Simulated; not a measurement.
# Ca2BrC2, r2SCAN: a self-consistent calculation at fixed positions

Program: an electronic-structure code (development build), plane waves with its own PAW datasets. The cell is a known structure type with other elements put in, then strained and with its atoms displaced. It was generated, and needn't be a real material.

## Input

Lengths are in Å, energies in eV and positions fractional. Keys for the starting density, mixing and convergence are left out.

```yaml
crystal:
  lattice:
    - [3.457204, 6.006373, -0.026525]
    - [-3.555437, 6.063087, -0.141907]
    - [0.082414, -0.069458, 5.032305]
  atoms:
    - { symbol: Ca, position: [0.345585, 0.323462, 0.279138] }
    - { symbol: Ca, position: [0.665963, 0.654585, 0.718217] }
    - { symbol: Br, position: [0.988692, 0.004171, 0.014155] }
    - { symbol: C, position: [0.005805, 0.003172, 0.380263] }
    - { symbol: C, position: [0.000201, 0.008425, 0.63187] }
kpoints:
  mp_grid: { grid: [3, 3, 4], shift: [0.5, 0.5, 0.0] }
magnetization:
  spin_polarized: false
scf:
  occupations: { method: fermi_dirac }
  lower_state_search: "off"
hamiltonian:
  pseudopotentials: { kind: paw }
  xc: r2scan
basis:
  ecutwfc: 500
```

## Result

- Free energy: -6932.8745 eV per cell, -1386.5749 eV per atom (its zero depends on the PAW datasets)
- Energy extrapolated to zero smearing: -6932.8344 eV per cell
- Valence electrons: 35
- k-points at the start of the run: 19
- Spin: not polarised

Electrons near each atom are the smooth valence density's integral over a sphere (radii in Å: Ca 1.40, Br 1.40, C 1.06). The spheres may overlap, only waves up to 11 Å⁻¹ are summed, and the values aren't ionic charges.

| Atom | Electrons |
|---|---|
| Ca 1 | 8.14 |
| Ca 2 | 8.14 |
| Br 3 | 6.62 |
| C 4 | 4.35 |
| C 5 | 4.28 |

Long-wave Fourier components of the smooth valence density, as the integral over the cell of the density times exp(-iG·r), in electrons:

| h k l | d, Å | Re | Im |
|---|---|---|---|
| 0 1 0 | 6.102 | 4.64 | -0.96 |
| 1 1 0 | 6.032 | 5.40 | -0.39 |
| 1 0 0 | 6.020 | 4.14 | 0.57 |
| 0 0 1 | 5.029 | -2.55 | -0.27 |
| 0 1 -1 | 3.964 | 12.1 | 0.99 |
| 1 1 -1 | 3.916 | -10.3 | 0.35 |
| 1 0 1 | 3.887 | -9.53 | 0.46 |
| 1 0 -1 | 3.833 | 11.8 | 0.01 |
| 1 1 1 | 3.812 | 12.1 | 0.73 |
| 0 1 1 | 3.803 | -9.57 | -0.88 |
| 1 2 0 | 3.512 | 21.2 | 0.81 |
| 1 -1 0 | 3.505 | 21.2 | -0.85 |
| 2 1 0 | 3.465 | 21.0 | -0.04 |
| 0 2 0 | 3.051 | 2.08 | -1.25 |

This state isn't known to be the ground state.
